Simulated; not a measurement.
# Rh8Sr4, PBE: a self-consistent calculation at fixed positions

Program: an electronic-structure code (development build), plane waves with its own PAW datasets. The cell is a slab in vacuum. It was generated, and needn't be a real material.

## Input

Lengths are in Å, energies in eV and positions fractional. Keys for the starting density, mixing and convergence are left out.

```yaml
crystal:
  lattice:
    - [5.431304, 0.0, 0.0]
    - [-2.760639, 4.648122, 0.0]
    - [0.0, 0.0, 15.743165]
  atoms:
    - { symbol: Rh, position: [0.602319, 0.869957, 0.220677] }
    - { symbol: Rh, position: [0.175462, 0.2057, 0.501522] }
    - { symbol: Rh, position: [0.225211, 0.689732, 0.083016] }
    - { symbol: Rh, position: [0.916227, 0.047229, 0.357491] }
    - { symbol: Rh, position: [0.096836, 0.391199, 0.215731] }
    - { symbol: Rh, position: [0.705176, 0.705975, 0.501975] }
    - { symbol: Rh, position: [0.076655, 0.880133, 0.21819] }
    - { symbol: Rh, position: [0.744617, 0.214108, 0.501549] }
    - { symbol: Sr, position: [0.94922, 0.066034, 0.052192] }
    - { symbol: Sr, position: [0.566072, 0.346271, 0.337032] }
    - { symbol: Sr, position: [0.577002, 0.383696, 0.126214] }
    - { symbol: Sr, position: [0.228857, 0.674534, 0.401499] }
kpoints:
  mp_grid: { grid: [4, 4, 1], shift: [0.5, 0.0, 0.0] }
magnetization:
  spin_polarized: false
scf:
  occupations: { method: fermi_dirac }
  lower_state_search: "off"
hamiltonian:
  pseudopotentials: { kind: paw }
  xc: pbe
basis:
  ecutwfc: 420
```

## Result

- Free energy: -65397.3039 eV per cell, -5449.7753 eV per atom (its zero depends on the PAW datasets)
- Energy extrapolated to zero smearing: -65397.0499 eV per cell
- Valence electrons: 176
- k-points at the start of the run: 8
- Spin: not polarised

Electrons near each atom are the smooth valence density's integral over a sphere (radii in Å: Rh 1.40, Sr 1.40). The spheres may overlap, only waves up to 11 Å⁻¹ are summed, and the values aren't ionic charges.

| Atom | Electrons |
|---|---|
| Rh 1 | 16.32 |
| Rh 2 | 16.26 |
| Rh 3 | 16.26 |
| Rh 4 | 16.31 |
| Rh 5 | 16.37 |
| Rh 6 | 16.11 |
| Rh 7 | 16.34 |
| Rh 8 | 16.21 |
| Sr 9 | 8.18 |
| Sr 10 | 8.24 |
| Sr 11 | 8.25 |
| Sr 12 | 8.24 |

Long-wave Fourier components of the smooth valence density, as its integral over the cell times exp(-iG·r), in electrons:

| h k l | d, Å | Re | Im |
|---|---|---|---|
| 0 0 1 | 15.743 | -33.2 | -93.8 |
| 0 0 2 | 7.872 | 13.6 | -15.9 |
| 0 0 3 | 5.248 | -46.7 | -2.86 |
| 1 -1 0 | 4.709 | 11.2 | 26.5 |
| 1 0 0 | 4.670 | 23.8 | 3.19 |
| 0 1 0 | 4.648 | 14.1 | -0.51 |
| 1 -1 1 | 4.512 | -4.98 | -5.20 |
| 1 -1 -1 | 4.512 | -36.0 | -4.29 |
| 1 0 1 | 4.477 | -6.30 | -39.3 |
| 1 0 -1 | 4.477 | 5.61 | -8.42 |
| 0 1 1 | 4.458 | 0.96 | 11.3 |
| 0 1 -1 | 4.458 | -15.9 | 30.6 |
| 1 -1 2 | 4.041 | 4.90 | 9.36 |
| 1 -1 -2 | 4.041 | 7.68 | -11.1 |

This state isn't known to be the ground state.
